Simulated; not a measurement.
# Ni3Cd3Sr3, LDA: a self-consistent calculation at fixed positions

Program: an electronic-structure code (development build), plane waves with its own PAW datasets. The cell is disordered. It was generated, and needn't be a real material.

## Input

Lengths are in Å, energies in eV and positions fractional. Keys for the starting density, mixing and convergence are left out.

```yaml
crystal:
  lattice:
    - [5.514135, -0.151593, 1.519486]
    - [-0.179593, 6.256706, 0.596613]
    - [0.211039, 0.439674, 6.056424]
  atoms:
    - { symbol: Ni, position: [0.584022, 0.940228, 0.067687] }
    - { symbol: Ni, position: [0.342903, 0.238787, 0.206735] }
    - { symbol: Cd, position: [0.957133, 0.964491, 0.648865] }
    - { symbol: Cd, position: [0.251157, 0.315485, 0.628874] }
    - { symbol: Cd, position: [0.997104, 0.995584, 0.153278] }
    - { symbol: Ni, position: [0.127616, 0.672621, 0.402015] }
    - { symbol: Sr, position: [0.249347, 0.678082, 0.895357] }
    - { symbol: Sr, position: [0.757348, 0.466966, 0.831903] }
    - { symbol: Sr, position: [0.778567, 0.360142, 0.346844] }
kpoints:
  mp_grid: { grid: [4, 3, 3], shift: [0.5, 0.0, 0.5] }
magnetization:
  spin_polarized: false
scf:
  occupations: { method: fermi_dirac, width: 0.0871 }
  lower_state_search: "off"
hamiltonian:
  pseudopotentials: { kind: paw }
  xc: lda
basis:
  ecutwfc: 420
```

## Result

- Free energy: -52003.0395 eV per cell, -5778.1155 eV per atom (its zero depends on the PAW datasets)
- Energy extrapolated to zero smearing: -52002.9692 eV per cell
- Valence electrons: 144
- k-points at the start of the run: 18
- Spin: not polarised

Electrons near each atom are the smooth valence density's integral over a sphere (radii in Å: Ni 1.38, Cd 1.40, Sr 1.40). The spheres may overlap, only waves up to 11 Å⁻¹ are summed, and the values aren't ionic charges.

| Atom | Electrons |
|---|---|
| Ni 1 | 17.31 |
| Ni 2 | 17.47 |
| Cd 3 | 18.92 |
| Cd 4 | 18.96 |
| Cd 5 | 18.95 |
| Ni 6 | 17.50 |
| Sr 7 | 8.21 |
| Sr 8 | 8.23 |
| Sr 9 | 8.22 |

Long-wave Fourier components of the smooth valence density, as its integral over the cell times exp(-iG·r), in electrons:

| h k l | d, Å | Re | Im |
|---|---|---|---|
| 0 1 0 | 6.180 | 20.9 | -8.38 |
| 0 0 1 | 5.706 | -1.12 | -14.8 |
| 1 0 0 | 5.446 | 24.1 | -22.4 |
| 1 0 1 | 4.726 | -28.1 | 22.5 |
| 0 1 1 | 4.635 | 18.1 | -7.07 |
| 1 -1 0 | 4.264 | 22.0 | -1.23 |
| 1 1 0 | 3.928 | 1.73 | 31.0 |
| 1 1 1 | 3.907 | -1.62 | -9.10 |
| 0 1 -1 | 3.856 | 22.9 | 15.6 |
| 1 -1 1 | 3.618 | -15.5 | 17.9 |
| 1 0 -1 | 3.449 | -18.2 | 9.44 |
| 1 -1 -1 | 3.244 | 4.99 | -1.98 |
| 0 2 0 | 3.090 | 5.82 | 15.7 |
| 0 2 1 | 2.952 | 7.19 | 10.9 |

This state isn't known to be the ground state.
